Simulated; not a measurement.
# Ce3GaBr3, r2SCAN: a self-consistent calculation at fixed positions

Program: an electronic-structure code (development build), plane waves with its own PAW datasets. The cell matches entry 8102915 of the Crystallography Open Database, at 0.982 times its volume per atom.

## Input

Lengths are in Å, energies in eV and positions fractional. Keys for the starting density, mixing and convergence are left out.

```yaml
crystal:
  lattice:
    - [5.968795, 0.0, 0.0]
    - [0.0, 5.968795, 0.0]
    - [0.0, 0.0, 5.968795]
  atoms:
    - { symbol: Ce, position: [0.5, 0.5, 0.0] }
    - { symbol: Ce, position: [0.0, 0.5, 0.5] }
    - { symbol: Ce, position: [0.5, 0.0, 0.5] }
    - { symbol: Ga, position: [0.5, 0.5, 0.5] }
    - { symbol: Br, position: [0.5, 0.0, 0.0] }
    - { symbol: Br, position: [0.0, 0.5, 0.0] }
    - { symbol: Br, position: [0.0, 0.0, 0.5] }
kpoints:
  mp_grid: { grid: [3, 3, 3], shift: [0.0, 0.0, 0.0] }
magnetization:
  spin_polarized: false
scf:
  occupations: { method: fermi_dirac }
  lower_state_search: standard
hamiltonian:
  pseudopotentials: { kind: paw }
  xc: r2scan
basis:
  ecutwfc: 500
```

## Result

- Free energy: -31947.5066 eV per cell, -4563.9295 eV per atom (its zero depends on the PAW datasets)
- Energy extrapolated to zero smearing: -31947.1266 eV per cell
- Valence electrons: 70
- k-points at the start of the run: 4
- Spin: not polarised

Electrons near each atom are the smooth valence density's integral over a sphere (radii in Å: Ce 1.40, Ga 1.40, Br 1.40). The spheres may overlap, only waves up to 11 Å⁻¹ are summed, and the values aren't ionic charges.

| Atom | Electrons |
|---|---|
| Ce 1 | 9.32 |
| Ce 2 | 9.32 |
| Ce 3 | 9.32 |
| Ga 4 | 12.24 |
| Br 5 | 6.23 |
| Br 6 | 6.23 |
| Br 7 | 6.23 |

Long-wave Fourier components of the smooth valence density, as its integral over the cell times exp(-iG·r), in electrons:

| h k l | d, Å | Re | Im |
|---|---|---|---|
| 0 0 1 | 5.969 | -15.4 | 0.00 |
| 0 1 0 | 5.969 | -15.4 | 0.00 |
| 1 0 0 | 5.969 | -15.4 | 0.00 |
| 0 1 1 | 4.221 | -0.61 | 0.00 |
| 0 1 -1 | 4.221 | -0.61 | 0.00 |
| 1 0 1 | 4.221 | -0.61 | 0.00 |
| 1 0 -1 | 4.221 | -0.61 | 0.00 |
| 1 1 0 | 4.221 | -0.61 | 0.00 |
| 1 -1 0 | 4.221 | -0.61 | 0.00 |
| 1 1 1 | 3.446 | -3.72 | 0.00 |
| 1 1 -1 | 3.446 | -3.72 | 0.00 |
| 1 -1 1 | 3.446 | -3.72 | 0.00 |
| 1 -1 -1 | 3.446 | -3.72 | 0.00 |
| 0 0 2 | 2.984 | 31.1 | 0.00 |

This state isn't known to be the ground state.
